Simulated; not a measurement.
# AgCrSe2, r2SCAN with spin-orbit coupling: a self-consistent calculation at fixed positions

Program: an electronic-structure code (development build), plane waves with its own PAW datasets. The cell is strained, with displaced atoms. It was generated, and needn't be a real material.

## Input

Lengths are in Å, energies in eV and positions fractional. Keys for the starting density, mixing and convergence are left out.

```yaml
crystal:
  lattice:
    - [1.86753, 3.213151, 0.004294]
    - [-1.858241, 3.207789, 0.016321]
    - [-0.026211, -2.117437, 7.174508]
  atoms:
    - { symbol: Ag, position: [0.162778, 0.096034, 0.429936] }
    - { symbol: Cr, position: [0.055305, 0.004811, 0.04098], spin: 3, spin_axis: [0.5025, 0.86457, 0.00116] }
    - { symbol: Se, position: [0.220688, 0.27093, 0.771476] }
    - { symbol: Se, position: [0.724029, 0.698271, 0.147241] }
kpoints:
  mp_grid: { grid: [6, 6, 3], shift: [0.5, 0.0, 0.0] }
magnetization:
  noncollinear: true
  spin_orbit: true
scf:
  occupations: { method: fermi_dirac }
hamiltonian:
  pseudopotentials: { kind: paw_fr }
  xc: r2scan
basis:
  ecutwfc: 500
```

## Result

- Free energy: -21927.7695 eV per cell, -5481.9424 eV per atom (its zero depends on the PAW datasets)
- Energy extrapolated to zero smearing: -21927.7413 eV per cell
- Valence electrons: 65
- k-points at the start of the run: 108
- Spin: spinor wavefunctions
- Total spin moment of the cell: about (1.5, 2.6, 0.0) μB

Electrons near each atom are the smooth valence density's integral over a sphere (radii in Å: Ag 1.40, Cr 1.40, Se 1.40). The spheres may overlap, only waves up to 11 Å⁻¹ are summed, and the values aren't ionic charges. The spin moments are the program's own, under a smooth weight round each atom that overlaps its neighbours', so an atom can show some of a neighbour's spin and they needn't add up to the total.

| Atom | Electrons | Spin moment (x, y, z), μB |
|---|---|---|
| Ag 1 | 17.98 | 0.01, 0.02, 0.00 |
| Cr 2 | 13.58 | 1.44, 2.48, 0.00 |
| Se 3 | 14.97 | -0.10, -0.18, 0.00 |
| Se 4 | 15.51 | 0.05, 0.09, 0.00 |

Long-wave Fourier components of the smooth valence density, as its integral over the cell times exp(-iG·r), in electrons:

| h k l | d, Å | Re | Im |
|---|---|---|---|
| 0 0 1 | 7.181 | 7.46 | -7.78 |
| 0 0 2 | 3.591 | 2.95 | -2.61 |
| 1 0 0 | 3.190 | 16.2 | -14.5 |
| 0 1 0 | 3.187 | 15.5 | -8.21 |
| 1 1 -1 | 3.172 | 12.0 | 10.3 |
| 1 0 -1 | 3.093 | -12.2 | 13.7 |
| 1 1 0 | 3.082 | -12.7 | -22.2 |
| 0 1 -1 | 3.076 | -18.8 | 16.8 |
| 0 1 1 | 2.773 | 12.5 | 5.19 |
| 1 0 1 | 2.765 | 14.7 | 9.39 |
| 1 1 -2 | 2.750 | 16.1 | -9.93 |
| 1 0 -2 | 2.586 | -8.52 | -4.62 |
| 1 1 1 | 2.582 | -7.18 | -0.24 |
| 0 1 -2 | 2.568 | -1.03 | -3.10 |

This state isn't known to be the ground state.
